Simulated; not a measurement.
# F6SiBa, a composed functional: a self-consistent calculation at fixed positions

Program: an electronic-structure code (development build), plane waves with its own PAW datasets. The cell is strained, with displaced atoms. It was generated, and needn't be a real material.

## Input

Lengths are in Å, energies in eV and positions fractional. Keys for the starting density, mixing and convergence are left out.

```yaml
crystal:
  lattice:
    - [3.455364, 2.059373, 2.329144]
    - [-3.537012, 2.148878, 2.375218]
    - [0.03669, -4.134002, 2.286293]
  atoms:
    - { symbol: F, position: [0.246461, 0.913393, 0.271671] }
    - { symbol: F, position: [0.231632, 0.251205, 0.92514] }
    - { symbol: F, position: [0.906207, 0.23144, 0.236528] }
    - { symbol: F, position: [0.759464, 0.086294, 0.752733] }
    - { symbol: F, position: [0.054916, 0.732057, 0.756405] }
    - { symbol: F, position: [0.727606, 0.742967, 0.058257] }
    - { symbol: Si, position: [0.000732, 0.018657, 0.990837] }
    - { symbol: Ba, position: [0.503927, 0.512154, 0.516446] }
kpoints:
  mp_grid: { grid: [2, 2, 2], shift: [0, 0, 0] }
magnetization:
  spin_polarized: false
scf:
  occupations: { method: methfessel_paxton, width: 0.025 }
hamiltonian:
  pseudopotentials: { kind: paw }
  xc: { preset: r2scan0, exx: 0.083 }
basis:
  ecutwfc: 500
```

## Result

The hybrid ran on the mesh above. Its free energy and density were then corrected to a 4×4×4 mesh, by adding the change that an r2SCAN run showed between the two meshes.

- Free energy: -11473.6764 eV per cell, -1434.2096 eV per atom (its zero depends on the PAW datasets)
- Valence electrons: 56
- k-points at the start of the run: 8
- Spin: not polarised

Electrons near each atom are the smooth valence density's integral over a sphere (radii in Å: F 0.96, Si 1.40, Ba 1.40). The spheres may overlap, only waves up to 11 Å⁻¹ are summed, and the values aren't ionic charges.

| Atom | Electrons |
|---|---|
| F 1 | 6.81 |
| F 2 | 6.91 |
| F 3 | 6.92 |
| F 4 | 6.92 |
| F 5 | 6.86 |
| F 6 | 6.81 |
| Si 7 | 9.27 |
| Ba 8 | 7.31 |

Long-wave Fourier components of the smooth valence density, as the integral over the cell of the density times exp(-iG·r), in electrons:

| h k l | d, Å | Re | Im |
|---|---|---|---|
| 0 1 0 | 4.673 | 6.67 | 0.32 |
| 0 0 1 | 4.605 | 7.78 | 1.35 |
| 1 0 0 | 4.566 | 7.70 | 1.54 |
| 0 1 -1 | 3.613 | 5.79 | 0.69 |
| 1 0 -1 | 3.534 | 7.87 | 0.16 |
| 1 -1 0 | 3.495 | 6.33 | 1.74 |
| 1 1 0 | 3.076 | 4.47 | -1.06 |
| 0 1 1 | 3.025 | 2.67 | -2.27 |
| 1 0 1 | 3.012 | 3.06 | 2.31 |
| 1 1 -1 | 2.870 | 6.15 | 1.49 |
| 1 -1 1 | 2.798 | 7.36 | 3.02 |
| 1 -1 -1 | 2.771 | 7.19 | 0.86 |
| 0 2 0 | 2.337 | -12.0 | -2.91 |
| 1 1 1 | 2.330 | -25.9 | -2.68 |

This state isn't known to be the ground state.
